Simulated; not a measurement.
# NaCrS2, r2SCAN: a self-consistent calculation at fixed positions

Program: an electronic-structure code (development build), plane waves with its own PAW datasets. The cell matches entry 9012108 of the Crystallography Open Database, at 0.986 times its volume per atom.

## Input

Lengths are in Å, energies in eV and positions fractional. Keys for the starting density, mixing and convergence are left out.

```yaml
crystal:
  lattice:
    - [3.539805, 0.0, 0.0]
    - [-1.769903, 3.065568, 0.0]
    - [-1.769903, 1.021856, 6.425422]
  atoms:
    - { symbol: Na, position: [0.5, 0.5, 0.5] }
    - { symbol: Cr, position: [0.0, 0.0, 0.0] }
    - { symbol: S, position: [0.2667, 0.7333, 0.8001] }
    - { symbol: S, position: [0.7333, 0.2667, 0.1999] }
kpoints:
  mp_grid: { grid: [6, 6, 3], shift: [0.0, 0.0, 0.0] }
magnetization:
  spin_polarized: false
scf:
  occupations: { method: tetrahedron }
  lower_state_search: "off"
hamiltonian:
  pseudopotentials: { kind: paw }
  xc: r2scan
basis:
  ecutwfc: 500
```

## Result

- Free energy: -6685.7543 eV per cell, -1671.4386 eV per atom (its zero depends on the PAW datasets)
- Valence electrons: 35
- k-points at the start of the run: 34
- Spin: not polarised

Electrons near each atom are the smooth valence density's integral over a sphere (radii in Å: Na 1.40, Cr 1.40, S 1.32). The spheres may overlap, only waves up to 11 Å⁻¹ are summed, and the values aren't ionic charges.

| Atom | Electrons |
|---|---|
| Na 1 | 8.32 |
| Cr 2 | 13.39 |
| S 3 | 5.46 |
| S 4 | 5.46 |

Long-wave Fourier components of the smooth valence density, as its integral over the cell times exp(-iG·r), in electrons:

| h k l | d, Å | Re | Im |
|---|---|---|---|
| 0 0 1 | 6.425 | 7.53 | 0.00 |
| 0 0 2 | 3.213 | 11.7 | 0.00 |
| 0 1 0 | 3.027 | 2.16 | 0.00 |
| 1 0 0 | 3.027 | 2.16 | 0.00 |
| 1 -1 -1 | 3.027 | 2.16 | 0.00 |
| 0 1 1 | 2.921 | 10.8 | 0.00 |
| 1 0 -1 | 2.921 | 10.8 | 0.00 |
| 1 -1 0 | 2.921 | 10.8 | 0.00 |
| 0 1 -1 | 2.587 | 18.2 | 0.00 |
| 1 0 1 | 2.587 | 18.2 | 0.00 |
| 1 -1 -2 | 2.587 | 18.1 | 0.00 |
| 0 1 2 | 2.400 | 0.28 | 0.00 |
| 1 0 -2 | 2.400 | 0.28 | 0.00 |
| 1 -1 1 | 2.400 | 0.29 | 0.00 |

This state isn't known to be the ground state.
